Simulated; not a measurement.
# Ru, PBE: a self-consistent calculation at fixed positions

Program: an electronic-structure code (development build), plane waves with its own PAW datasets. The cell is a known structure type with other elements put in, then strained and with its atoms displaced. It was generated, and needn't be a real material.

## Input

Lengths are in Å, energies in eV and positions fractional. Keys for the starting density, mixing and convergence are left out.

```yaml
crystal:
  lattice:
    - [-0.012075, 1.979871, 1.928096]
    - [1.903218, -0.010131, 1.926152]
    - [1.927762, 2.002471, -0.034675]
  atoms:
    - { symbol: Ru, position: [0.962187, 0.077486, 0.001121] }
kpoints:
  mp_grid: { grid: [8, 8, 8], shift: [0.0, 0.5, 0.5] }
magnetization:
  spin_polarized: false
scf:
  occupations: { method: fermi_dirac }
  lower_state_search: "off"
hamiltonian:
  pseudopotentials: { kind: paw }
  xc: pbe
basis:
  ecutwfc: 420
```

## Result

- Free energy: -5878.4967 eV per cell, -5878.4967 eV per atom (its zero depends on the PAW datasets)
- Energy extrapolated to zero smearing: -5878.4738 eV per cell
- Valence electrons: 16
- k-points at the start of the run: 256
- Spin: not polarised

Electrons near each atom are the smooth valence density's integral over a sphere (radii in Å: Ru 1.40). The spheres may overlap, only waves up to 11 Å⁻¹ are summed, and the values aren't ionic charges.

| Atom | Electrons |
|---|---|
| Ru 1 | 15.15 |

Long-wave Fourier components of the smooth valence density, as its integral over the cell times exp(-iG·r), in electrons:

| h k l | d, Å | Re | Im |
|---|---|---|---|
| 0 0 1 | 2.287 | 7.02 | -0.05 |
| 1 0 0 | 2.253 | 6.68 | 1.62 |
| 0 1 0 | 2.248 | 6.05 | -3.21 |
| 1 1 1 | 2.233 | 6.56 | -1.72 |
| 1 0 1 | 1.996 | 5.56 | 1.31 |
| 1 1 0 | 1.944 | 5.29 | -1.35 |
| 0 1 1 | 1.921 | 4.71 | -2.54 |
| 0 1 -1 | 1.404 | 2.28 | -1.19 |
| 1 1 2 | 1.389 | 2.40 | -0.65 |
| 2 1 1 | 1.381 | 2.44 | -0.05 |
| 1 -1 0 | 1.380 | 1.82 | 1.61 |
| 1 0 -1 | 1.380 | 2.37 | 0.59 |
| 1 2 1 | 1.354 | 1.69 | -1.55 |
| 1 0 2 | 1.206 | 1.41 | 0.32 |

This state isn't known to be the ground state.
